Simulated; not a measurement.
# F6PdZn, CAM-B3LYP: a self-consistent calculation at fixed positions

Program: an electronic-structure code (development build), plane waves with its own PAW datasets. The cell matches entry 1537400 of the Crystallography Open Database, at 1.050 times its volume per atom.

## Input

Lengths are in Å, energies in eV and positions fractional. Keys for the starting density, mixing and convergence are left out.

```yaml
crystal:
  lattice:
    - [2.515172, 4.356399, 0.0]
    - [-2.515172, 4.356399, 0.0]
    - [0.0, -2.904266, 4.637397]
  atoms:
    - { symbol: F, position: [0.244, 0.624, 0.775] }
    - { symbol: F, position: [0.907, 0.244, 0.775] }
    - { symbol: F, position: [0.624, 0.907, 0.775] }
    - { symbol: F, position: [0.756, 0.376, 0.225] }
    - { symbol: F, position: [0.093, 0.756, 0.225] }
    - { symbol: F, position: [0.376, 0.093, 0.225] }
    - { symbol: Pd, position: [0.0, 0.0, 0.0] }
    - { symbol: Zn, position: [0.5, 0.5, 0.5] }
kpoints:
  mp_grid: { grid: [3, 3, 2], shift: [0, 0, 0] }
magnetization:
  spin_polarized: false
scf:
  occupations: { method: gaussian, width: 0.0206 }
hamiltonian:
  pseudopotentials: { kind: paw }
  xc: cam_b3lyp
basis:
  ecutwfc: 420
```

## Result

The hybrid ran on the mesh above. Its free energy and density were then corrected to a 4×4×4 mesh, by adding the change that a BLYP run showed between the two meshes.

- Free energy: -15178.8563 eV per cell, -1897.3570 eV per atom (its zero depends on the PAW datasets)
- Valence electrons: 72
- k-points at the start of the run: 10
- Spin: not polarised

Electrons near each atom are the smooth valence density's integral over a sphere (radii in Å: F 0.96, Pd 1.40, Zn 1.40). The spheres may overlap, only waves up to 11 Å⁻¹ are summed, and the values aren't ionic charges.

| Atom | Electrons |
|---|---|
| F 1 | 6.75 |
| F 2 | 6.75 |
| F 3 | 6.75 |
| F 4 | 6.75 |
| F 5 | 6.75 |
| F 6 | 6.75 |
| Pd 7 | 18.36 |
| Zn 8 | 11.05 |

Long-wave Fourier components of the smooth valence density, as its integral over the cell times exp(-iG·r), in electrons:

| h k l | d, Å | Re | Im |
|---|---|---|---|
| 0 0 1 | 4.637 | 10.4 | 0.00 |
| 0 1 0 | 4.157 | 6.10 | 0.00 |
| 1 0 0 | 4.157 | 6.10 | 0.00 |
| 1 1 -1 | 4.157 | 6.10 | 0.00 |
| 1 1 0 | 3.692 | 25.1 | 0.00 |
| 0 1 -1 | 3.692 | 25.1 | 0.00 |
| 1 0 -1 | 3.692 | 25.1 | 0.00 |
| 0 1 1 | 2.718 | 15.9 | 0.00 |
| 1 0 1 | 2.718 | 15.9 | 0.00 |
| 1 1 -2 | 2.718 | 15.9 | 0.00 |
| 1 2 -1 | 2.515 | 3.07 | 0.00 |
| 2 1 -1 | 2.515 | 3.07 | 0.00 |
| 1 -1 0 | 2.515 | 3.07 | 0.00 |
| 0 1 -2 | 2.345 | 0.96 | 0.00 |

This state isn't known to be the ground state.
